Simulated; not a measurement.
# F8Ba2Cu2, a composed functional: a self-consistent calculation at fixed positions

Program: an electronic-structure code (development build), plane waves with its own PAW datasets. The cell is disordered. It was generated, and needn't be a real material.

## Input

Lengths are in Å, energies in eV and positions fractional. Keys for the starting density, mixing and convergence are left out.

```yaml
crystal:
  lattice:
    - [4.949903, 0.694674, -1.193297]
    - [1.118676, 6.189155, 1.020712]
    - [3.339997, -0.649766, 5.42757]
  atoms:
    - { symbol: F, position: [0.238898, 0.021348, 0.401783] }
    - { symbol: F, position: [0.416577, 0.896292, 0.806588] }
    - { symbol: F, position: [0.021319, 0.874245, 0.350749] }
    - { symbol: F, position: [0.260012, 0.439489, 0.624674] }
    - { symbol: F, position: [0.890406, 0.713469, 0.642347] }
    - { symbol: F, position: [0.483508, 0.660339, 0.180884] }
    - { symbol: F, position: [0.090212, 0.68031, 0.82923] }
    - { symbol: F, position: [0.251358, 0.875051, 0.087158] }
    - { symbol: Ba, position: [0.714702, 0.047178, 0.038624] }
    - { symbol: Ba, position: [0.006142, 0.458498, 0.256009] }
    - { symbol: Cu, position: [0.550994, 0.530838, 0.783952] }
    - { symbol: Cu, position: [0.605039, 0.135007, 0.553183] }
kpoints:
  mp_grid: { grid: [4, 3, 3], shift: [0.5, 0.0, 0.5] }
magnetization:
  spin_polarized: false
scf:
  occupations: { method: gaussian, width: 0.1729 }
  lower_state_search: "off"
hamiltonian:
  pseudopotentials: { kind: paw }
  xc: { exchange: { slater: 0.36, rpw86: 0.64 }, correlation: pbe }
basis:
  ecutwfc: 420
```

## Result

- Free energy: -31439.2349 eV per cell, -2619.9362 eV per atom (its zero depends on the PAW datasets)
- Energy extrapolated to zero smearing: -31439.2073 eV per cell
- Valence electrons: 114
- k-points at the start of the run: 18
- Spin: not polarised

Electrons near each atom are the smooth valence density's integral over a sphere (radii in Å: F 0.96, Ba 1.40, Cu 1.40). The spheres may overlap, only waves up to 11 Å⁻¹ are summed, and the values aren't ionic charges.

| Atom | Electrons |
|---|---|
| F 1 | 6.62 |
| F 2 | 6.59 |
| F 3 | 6.58 |
| F 4 | 6.57 |
| F 5 | 6.56 |
| F 6 | 6.65 |
| F 7 | 6.62 |
| F 8 | 6.62 |
| Ba 9 | 7.31 |
| Ba 10 | 7.28 |
| Cu 11 | 18.03 |
| Cu 12 | 17.99 |

Long-wave Fourier components of the smooth valence density, as the integral over the cell of the density times exp(-iG·r), in electrons:

| h k l | d, Å | Re | Im |
|---|---|---|---|
| 0 1 0 | 6.137 | 1.44 | 14.5 |
| 0 0 1 | 6.117 | -10.6 | 17.2 |
| 1 0 0 | 4.774 | -19.9 | -2.02 |
| 0 1 1 | 4.460 | -10.4 | -0.40 |
| 1 0 1 | 4.380 | -9.32 | -24.9 |
| 1 1 0 | 4.296 | 12.5 | 10.9 |
| 0 1 -1 | 4.216 | -6.00 | 34.0 |
| 1 1 1 | 4.101 | -0.56 | -17.7 |
| 1 -1 0 | 3.397 | -8.21 | -11.4 |
| 1 0 -1 | 3.351 | 6.98 | 14.2 |
| 1 -1 1 | 3.196 | 5.45 | 13.9 |
| 1 1 -1 | 3.126 | 20.7 | -20.7 |
| 0 2 0 | 3.069 | 17.8 | -13.5 |
| 0 0 2 | 3.059 | -11.4 | -5.62 |

This state isn't known to be the ground state.
